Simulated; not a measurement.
# O6NiMoSr2, r2SCAN: a self-consistent calculation at fixed positions

Program: an electronic-structure code (development build), plane waves with its own PAW datasets. The cell is strained, with displaced atoms. It was generated, and needn't be a real material.

## Input

Lengths are in Å, energies in eV and positions fractional. Keys for the starting density, mixing and convergence are left out.

```yaml
crystal:
  lattice:
    - [-0.007706, 5.676791, -0.025349]
    - [5.635692, -0.007706, 0.012304]
    - [2.80524, 2.852575, -4.031641]
  atoms:
    - { symbol: O, position: [0.237411, 0.240866, 0.519004] }
    - { symbol: O, position: [0.766718, 0.748703, 0.493261] }
    - { symbol: Ni, position: [0.490791, 0.505734, 0.991392] }
    - { symbol: Mo, position: [0.98424, 0.001368, 0.02364] }
    - { symbol: Sr, position: [0.755221, 0.250449, 0.491044] }
    - { symbol: Sr, position: [0.231954, 0.709516, 0.522978] }
    - { symbol: O, position: [0.191844, 0.248603, 0.027614] }
    - { symbol: O, position: [0.276256, 0.782761, 0.996315] }
    - { symbol: O, position: [0.781036, 0.735536, 0.005296] }
    - { symbol: O, position: [0.730944, 0.211997, 0.006155] }
kpoints:
  mp_grid: { grid: [4, 4, 5], shift: [0.0, 0.0, 0.5] }
magnetization:
  spin_polarized: false
scf:
  occupations: { method: fermi_dirac }
  lower_state_search: "off"
hamiltonian:
  pseudopotentials: { kind: paw }
  xc: r2scan
basis:
  ecutwfc: 500
```

## Result

- Free energy: -21342.2708 eV per cell, -2134.2271 eV per atom (its zero depends on the PAW datasets)
- Energy extrapolated to zero smearing: -21342.1930 eV per cell
- Valence electrons: 88
- k-points at the start of the run: 42
- Spin: not polarised

Electrons near each atom are the smooth valence density's integral over a sphere (radii in Å: O 0.95, Ni 1.38, Mo 1.40, Sr 1.40). The spheres may overlap, only waves up to 11 Å⁻¹ are summed, and the values aren't ionic charges.

| Atom | Electrons |
|---|---|
| O 1 | 5.68 |
| O 2 | 5.75 |
| Ni 3 | 17.61 |
| Mo 4 | 13.62 |
| Sr 5 | 7.98 |
| Sr 6 | 7.99 |
| O 7 | 5.79 |
| O 8 | 5.69 |
| O 9 | 5.70 |
| O 10 | 5.74 |

Long-wave Fourier components of the smooth valence density, as its integral over the cell times exp(-iG·r), in electrons:

| h k l | d, Å | Re | Im |
|---|---|---|---|
| 1 0 1 | 4.659 | -3.95 | -2.20 |
| 0 1 0 | 4.626 | -4.86 | 0.32 |
| 1 0 0 | 4.620 | -1.94 | 0.37 |
| 0 1 1 | 4.607 | -3.63 | -1.61 |
| 0 0 1 | 4.025 | 22.5 | -0.80 |
| 1 -1 0 | 4.005 | 22.0 | 3.76 |
| 1 1 1 | 3.994 | 22.3 | -1.58 |
| 1 -1 1 | 2.852 | 19.6 | 1.12 |
| 1 1 2 | 2.840 | 19.5 | 1.87 |
| 2 0 1 | 2.838 | 21.2 | 2.29 |
| 1 1 0 | 2.830 | 19.5 | 0.95 |
| 1 -1 -1 | 2.826 | 19.1 | 3.41 |
| 0 2 1 | 2.818 | 20.4 | 0.42 |
| 1 0 2 | 2.434 | -7.16 | -3.21 |

This state isn't known to be the ground state.
